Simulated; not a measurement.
# Br4S4, r2SCAN: a self-consistent calculation at fixed positions

Program: an electronic-structure code (development build), plane waves with its own PAW datasets. The cell is strained, with displaced atoms. It was generated, and needn't be a real material.

## Input

Lengths are in Å, energies in eV and positions fractional. Keys for the starting density, mixing and convergence are left out.

```yaml
crystal:
  lattice:
    - [-13.499355, -0.037081, -0.03995]
    - [-0.001563, -3.389962, 2.613073]
    - [0.017096, 3.367661, 2.584211]
  atoms:
    - { symbol: Br, position: [0.823031, 0.944904, 0.090913] }
    - { symbol: Br, position: [0.174607, 0.038296, 0.909834] }
    - { symbol: Br, position: [0.658646, 0.425421, 0.533969] }
    - { symbol: Br, position: [0.336966, 0.56892, 0.431539] }
    - { symbol: S, position: [0.945829, 0.185467, 0.423564] }
    - { symbol: S, position: [0.052329, 0.407682, 0.188314] }
    - { symbol: S, position: [0.523941, 0.680261, 0.91488] }
    - { symbol: S, position: [0.447186, 0.9299, 0.677237] }
kpoints:
  mp_grid: { grid: [2, 4, 5], shift: [0.5, 0.5, 0.0] }
magnetization:
  spin_polarized: false
scf:
  occupations: { method: gaussian, width: 0.0439 }
  lower_state_search: "off"
hamiltonian:
  pseudopotentials: { kind: paw }
  xc: r2scan
basis:
  ecutwfc: 500
```

## Result

- Free energy: -14794.3981 eV per cell, -1849.2998 eV per atom (its zero depends on the PAW datasets)
- Energy extrapolated to zero smearing: -14794.3981 eV per cell
- Valence electrons: 52
- k-points at the start of the run: 20
- Spin: not polarised

Electrons near each atom are the smooth valence density's integral over a sphere (radii in Å: Br 1.40, S 1.32). The spheres may overlap, only waves up to 11 Å⁻¹ are summed, and the values aren't ionic charges.

| Atom | Electrons |
|---|---|
| Br 1 | 6.04 |
| Br 2 | 5.97 |
| Br 3 | 5.94 |
| Br 4 | 6.11 |
| S 5 | 5.24 |
| S 6 | 5.15 |
| S 7 | 5.36 |
| S 8 | 5.51 |

Long-wave Fourier components of the smooth valence density, as its integral over the cell times exp(-iG·r), in electrons:

| h k l | d, Å | Re | Im |
|---|---|---|---|
| 1 0 0 | 13.499 | -1.34 | -0.98 |
| 2 0 0 | 6.750 | 4.48 | 1.33 |
| 3 0 0 | 4.500 | -1.37 | -1.33 |
| 0 1 0 | 4.137 | 0.57 | -0.20 |
| 0 0 1 | 4.103 | -1.24 | -0.76 |
| 1 -1 0 | 3.957 | 3.00 | 9.37 |
| 1 1 0 | 3.954 | 5.78 | -9.08 |
| 1 0 -1 | 3.934 | 1.92 | 8.19 |
| 1 0 1 | 3.917 | 5.91 | -9.66 |
| 2 -1 0 | 3.529 | 2.29 | 4.28 |
| 2 1 0 | 3.525 | -5.13 | 4.12 |
| 2 0 -1 | 3.518 | -3.38 | -4.41 |
| 2 0 1 | 3.493 | 2.56 | -2.86 |
| 0 1 -1 | 3.379 | 10.2 | -0.14 |

This state isn't known to be the ground state.
